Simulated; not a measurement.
# AgSb2F11Cl, r2SCAN: a self-consistent calculation at fixed positions

Program: an electronic-structure code (development build), plane waves with its own PAW datasets. The cell is a crystal's, with a point defect. It was generated, and needn't be a real material.

## Input

Lengths are in Å, energies in eV and positions fractional. Keys for the starting density, mixing and convergence are left out.

```yaml
crystal:
  lattice:
    - [5.230981, -0.087087, -0.041266]
    - [2.20561, 5.113908, -0.063345]
    - [0.045024, 2.311182, 9.163349]
  atoms:
    - { symbol: Ag, position: [0.569663, 0.464937, 0.478728] }
    - { symbol: Sb, position: [0.772958, 0.013659, 0.242002] }
    - { symbol: Sb, position: [0.245651, 0.991843, 0.7742] }
    - { symbol: F, position: [0.328779, 0.262677, 0.208757] }
    - { symbol: F, position: [0.617111, 0.787351, 0.770615] }
    - { symbol: F, position: [0.7695, 0.230072, 0.363916] }
    - { symbol: F, position: [0.197998, 0.813557, 0.650027] }
    - { symbol: F, position: [0.758198, 0.759705, 0.119729] }
    - { symbol: F, position: [0.328143, 0.22943, 0.896556] }
    - { symbol: F, position: [0.762529, 0.257445, 0.060842] }
    - { symbol: F, position: [0.197477, 0.775032, 0.951568] }
    - { symbol: F, position: [0.722912, 0.768367, 0.436968] }
    - { symbol: F, position: [0.304079, 0.235791, 0.563215] }
    - { symbol: F, position: [0.125736, 0.7853, 0.292454] }
    - { symbol: Cl, position: [0.859494, 0.263945, 0.686462] }
kpoints:
  mp_grid: { grid: [4, 4, 2], shift: [0.0, 0.0, 0.5] }
magnetization:
  spin_polarized: false
scf:
  occupations: { method: fermi_dirac }
  lower_state_search: "off"
hamiltonian:
  pseudopotentials: { kind: paw }
  xc: r2scan
basis:
  ecutwfc: 500
```

## Result

- Free energy: -30586.6227 eV per cell, -2039.1082 eV per atom (its zero depends on the PAW datasets)
- Energy extrapolated to zero smearing: -30586.5188 eV per cell
- Valence electrons: 133
- k-points at the start of the run: 16
- Spin: not polarised

Electrons near each atom are the smooth valence density's integral over a sphere (radii in Å: Ag 1.40, Sb 1.40, F 0.96, Cl 1.28). The spheres may overlap, only waves up to 11 Å⁻¹ are summed, and the values aren't ionic charges.

| Atom | Electrons |
|---|---|
| Ag 1 | 18.16 |
| Sb 2 | 13.87 |
| Sb 3 | 14.31 |
| F 4 | 6.60 |
| F 5 | 6.77 |
| F 6 | 6.90 |
| F 7 | 6.86 |
| F 8 | 6.65 |
| F 9 | 6.62 |
| F 10 | 6.69 |
| F 11 | 6.70 |
| F 12 | 6.70 |
| F 13 | 6.66 |
| F 14 | 6.81 |
| Cl 15 | 6.57 |

Long-wave Fourier components of the smooth valence density, as its integral over the cell times exp(-iG·r), in electrons:

| h k l | d, Å | Re | Im |
|---|---|---|---|
| 0 0 1 | 9.184 | -14.2 | -3.62 |
| 0 1 0 | 5.005 | 15.9 | -3.63 |
| 0 1 1 | 4.908 | 11.6 | 7.71 |
| 1 0 0 | 4.814 | -12.7 | 6.20 |
| 0 0 2 | 4.592 | -9.31 | 3.38 |
| 1 0 -1 | 4.448 | -19.5 | -5.89 |
| 1 1 0 | 4.447 | 17.0 | 0.15 |
| 1 1 1 | 4.202 | 18.7 | -0.02 |
| 1 0 1 | 4.101 | 41.2 | -12.3 |
| 0 1 -1 | 4.015 | 18.9 | -0.95 |
| 0 1 2 | 3.868 | -37.6 | -7.03 |
| 1 1 -1 | 3.828 | -42.6 | 9.20 |
| 1 0 -2 | 3.499 | -16.1 | 12.6 |
| 1 1 2 | 3.402 | 10.7 | 3.54 |

This state isn't known to be the ground state.
